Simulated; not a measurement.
# Ta2S4Pb2, PBE: a self-consistent calculation at fixed positions

Program: an electronic-structure code (development build), plane waves with its own PAW datasets. The cell is a known structure type with other elements put in, at an estimated volume. It was generated, and needn't be a real material.

## Input

Lengths are in Å, energies in eV and positions fractional. Keys for the starting density, mixing and convergence are left out.

```yaml
crystal:
  lattice:
    - [1.679579, 2.909114, 0.0]
    - [-1.679579, 2.909114, 0.0]
    - [0.0, 0.0, 17.722665]
  atoms:
    - { symbol: Ta, position: [0.3333, 0.3334, 0.25] }
    - { symbol: Ta, position: [0.6666, 0.6667, 0.75] }
    - { symbol: S, position: [0.0, 0.0, 0.16] }
    - { symbol: S, position: [0.0, 0.0, 0.66] }
    - { symbol: S, position: [0.0, 0.0, 0.34] }
    - { symbol: S, position: [0.0, 0.0, 0.84] }
    - { symbol: Pb, position: [0.0, 0.0, 0.0] }
    - { symbol: Pb, position: [0.0, 0.0, 0.5] }
kpoints:
  mp_grid: { grid: [6, 6, 1], shift: [0.0, 0.0, 0.5] }
magnetization:
  spin_polarized: false
scf:
  occupations: { method: fermi_dirac }
  lower_state_search: "off"
hamiltonian:
  pseudopotentials: { kind: paw }
  xc: pbe
basis:
  ecutwfc: 420
```

## Result

- Free energy: -47292.5940 eV per cell, -5911.5742 eV per atom (its zero depends on the PAW datasets)
- Energy extrapolated to zero smearing: -47292.5287 eV per cell
- Valence electrons: 78
- k-points at the start of the run: 13
- Spin: not polarised

Electrons near each atom are the smooth valence density's integral over a sphere (radii in Å: Ta 1.40, S 1.32, Pb 1.40). The spheres may overlap, only waves up to 11 Å⁻¹ are summed, and the values aren't ionic charges.

| Atom | Electrons |
|---|---|
| Ta 1 | 11.24 |
| Ta 2 | 11.24 |
| S 3 | 5.49 |
| S 4 | 5.49 |
| S 5 | 5.49 |
| S 6 | 5.49 |
| Pb 7 | 11.98 |
| Pb 8 | 11.98 |

Long-wave Fourier components of the smooth valence density, as its integral over the cell times exp(-iG·r), in electrons:

| h k l | d, Å | Re | Im |
|---|---|---|---|
| 0 0 2 | 8.861 | -7.41 | 0.00 |
| 0 0 4 | 4.431 | 28.2 | 0.00 |
| 0 0 6 | 2.954 | 12.1 | 0.00 |
| 0 1 0 | 2.909 | 18.0 | 0.00 |
| 1 0 0 | 2.909 | 18.0 | 0.00 |
| 1 1 0 | 2.909 | 18.0 | 0.00 |
| 0 1 1 | 2.871 | -10.7 | 0.00 |
| 0 1 -1 | 2.871 | 10.7 | 0.00 |
| 1 0 1 | 2.871 | -10.7 | 0.00 |
| 1 0 -1 | 2.871 | 10.7 | 0.00 |
| 1 1 1 | 2.871 | 10.7 | 0.00 |
| 1 1 -1 | 2.871 | -10.7 | 0.00 |
| 0 1 2 | 2.764 | 15.6 | 0.00 |
| 0 1 -2 | 2.764 | 15.6 | 0.00 |

This state isn't known to be the ground state.
